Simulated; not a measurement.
# NiO4H8, PBE: a self-consistent calculation at fixed positions

Program: an electronic-structure code (development build), plane waves with its own PAW datasets. The system is an isolated atom, molecule or cluster in a periodic box.

## Input

Lengths are in Å, energies in eV and positions fractional. Keys for the starting density, mixing and convergence are left out.

```yaml
crystal:
  lattice:
    - [11.980312, 0.0, 0.0]
    - [0.0, 12.003305, 0.0]
    - [0.0, 0.0, 12.206516]
  atoms:
    - { symbol: Ni, position: [0.4927907, 0.503767323, 0.509672896] }
    - { symbol: O, position: [0.410381803, 0.605524978, 0.599260994] }
    - { symbol: H, position: [0.401398938, 0.59895651, 0.679625989] }
    - { symbol: H, position: [0.371316383, 0.674202207, 0.57769068] }
    - { symbol: O, position: [0.610602606, 0.58208408, 0.435040502] }
    - { symbol: H, position: [0.673576914, 0.624193787, 0.470449146] }
    - { symbol: H, position: [0.620673896, 0.591904616, 0.356316001] }
    - { symbol: O, position: [0.395155824, 0.444036702, 0.397736378] }
    - { symbol: H, position: [0.326423086, 0.397828314, 0.412696441] }
    - { symbol: H, position: [0.402598606, 0.44995438, 0.320374011] }
    - { symbol: O, position: [0.553101862, 0.383609932, 0.594759587] }
    - { symbol: H, position: [0.546837921, 0.377700525, 0.675719647] }
    - { symbol: H, position: [0.599153656, 0.325797793, 0.570265262] }
kpoints:
  mp_grid: { grid: [1, 1, 1], shift: [0.0, 0.0, 0.0] }
magnetization:
  spin_polarized: false
scf:
  occupations: { method: gaussian, width: 0.0123 }
  lower_state_search: "off"
hamiltonian:
  pseudopotentials: { kind: paw }
  xc: pbe
basis:
  ecutwfc: 420
```

## Result

- Free energy: -8231.6243 eV per cell, -633.2019 eV per atom (its zero depends on the PAW datasets)
- Energy extrapolated to zero smearing: -8231.6178 eV per cell
- Valence electrons: 50
- k-points at the start of the run: 1
- Spin: not polarised

Electrons near each atom are the smooth valence density's integral over a sphere (radii in Å: Ni 1.38, O 0.95, H 0.66). The spheres may overlap, only waves up to 11 Å⁻¹ are summed, and the values aren't ionic charges.

| Atom | Electrons |
|---|---|
| Ni 1 | 18.17 |
| O 2 | 5.98 |
| H 3 | 0.99 |
| H 4 | 1.00 |
| O 5 | 5.97 |
| H 6 | 0.95 |
| H 7 | 1.03 |
| O 8 | 5.99 |
| H 9 | 0.94 |
| H 10 | 1.09 |
| O 11 | 6.02 |
| H 12 | 0.98 |
| H 13 | 1.13 |

Long-wave Fourier components of the smooth valence density, as its integral over the cell times exp(-iG·r), in electrons:

| h k l | d, Å | Re | Im |
|---|---|---|---|
| 0 0 1 | 12.207 | -42.8 | 2.22 |
| 0 1 0 | 12.003 | -42.8 | 1.25 |
| 1 0 0 | 11.980 | -42.8 | -2.18 |
| 0 1 1 | 8.559 | 37.1 | -2.06 |
| 0 1 -1 | 8.559 | 37.1 | -0.78 |
| 1 0 1 | 8.550 | 37.3 | -1.88 |
| 1 0 -1 | 8.550 | 36.8 | 4.14 |
| 1 1 0 | 8.479 | 37.2 | 1.92 |
| 1 -1 0 | 8.479 | 37.0 | 2.56 |
| 1 1 1 | 6.964 | -32.6 | 5.54 |
| 1 1 -1 | 6.964 | -32.1 | -6.96 |
| 1 -1 1 | 6.964 | -32.3 | -5.10 |
| 1 -1 -1 | 6.964 | -33.0 | 1.32 |
| 0 0 2 | 6.103 | 26.4 | -3.24 |

This state isn't known to be the ground state.
